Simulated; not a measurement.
# Ge2Cl6Rb2, HSE06: a self-consistent calculation at fixed positions

Program: an electronic-structure code (development build), plane waves with its own PAW datasets. The cell is strained, with displaced atoms. It was generated, and needn't be a real material.

## Input

Lengths are in Å, energies in eV and positions fractional. Keys for the starting density, mixing and convergence are left out.

```yaml
crystal:
  lattice:
    - [7.741451, 0.048443, -0.050984]
    - [0.042093, 7.271184, -0.031338]
    - [-1.61691, -0.035024, 5.649272]
  atoms:
    - { symbol: Ge, position: [0.100493, 0.23877, 0.053607] }
    - { symbol: Ge, position: [0.872847, 0.766228, 0.928985] }
    - { symbol: Cl, position: [0.115674, 0.251743, 0.688997] }
    - { symbol: Cl, position: [0.863363, 0.749861, 0.318389] }
    - { symbol: Cl, position: [0.310346, 0.015837, 0.194552] }
    - { symbol: Cl, position: [0.675727, 0.517048, 0.824475] }
    - { symbol: Cl, position: [0.679754, 0.9954, 0.80987] }
    - { symbol: Cl, position: [0.332833, 0.511258, 0.191531] }
    - { symbol: Rb, position: [0.702645, 0.263405, 0.323448] }
    - { symbol: Rb, position: [0.279175, 0.741829, 0.683347] }
kpoints:
  mp_grid: { grid: [1, 2, 2], shift: [0, 0, 0] }
magnetization:
  spin_polarized: false
scf:
  occupations: { method: gaussian, width: 0.0117 }
hamiltonian:
  pseudopotentials: { kind: paw }
  xc: hse06
basis:
  ecutwfc: 420
```

## Result

The hybrid ran on the mesh above. Its free energy and density were then corrected to a 3×3×3 mesh, by adding the change that a PBE run showed between the two meshes.

- Free energy: -21625.2860 eV per cell, -2162.5286 eV per atom (its zero depends on the PAW datasets)
- Valence electrons: 88
- k-points at the start of the run: 4
- Spin: not polarised

Electrons near each atom are the smooth valence density's integral over a sphere (radii in Å: Ge 1.40, Cl 1.28, Rb 1.40). The spheres may overlap, only waves up to 11 Å⁻¹ are summed, and the values aren't ionic charges.

| Atom | Electrons |
|---|---|
| Ge 1 | 12.78 |
| Ge 2 | 12.86 |
| Cl 3 | 6.29 |
| Cl 4 | 6.25 |
| Cl 5 | 6.25 |
| Cl 6 | 6.24 |
| Cl 7 | 6.28 |
| Cl 8 | 6.19 |
| Rb 9 | 7.45 |
| Rb 10 | 7.44 |

Long-wave Fourier components of the smooth valence density, as its integral over the cell times exp(-iG·r), in electrons:

| h k l | d, Å | Re | Im |
|---|---|---|---|
| 1 0 0 | 7.428 | 13.5 | 1.97 |
| 0 1 0 | 7.271 | 0.98 | 0.74 |
| 0 0 1 | 5.638 | 20.9 | 1.04 |
| 1 0 -1 | 5.260 | 16.9 | -0.61 |
| 1 1 0 | 5.220 | -8.90 | -1.40 |
| 1 -1 0 | 5.172 | 14.1 | 1.40 |
| 0 1 -1 | 4.474 | 12.4 | -0.83 |
| 0 1 1 | 4.437 | -9.17 | 0.38 |
| 1 1 -1 | 4.292 | -15.1 | -0.30 |
| 1 -1 -1 | 4.233 | 21.8 | 1.46 |
| 1 0 1 | 3.984 | 5.09 | 2.46 |
| 2 0 0 | 3.714 | -17.4 | -0.59 |
| 0 2 0 | 3.635 | -22.2 | -1.11 |
| 2 0 -1 | 3.602 | -5.87 | 0.47 |

This state isn't known to be the ground state.
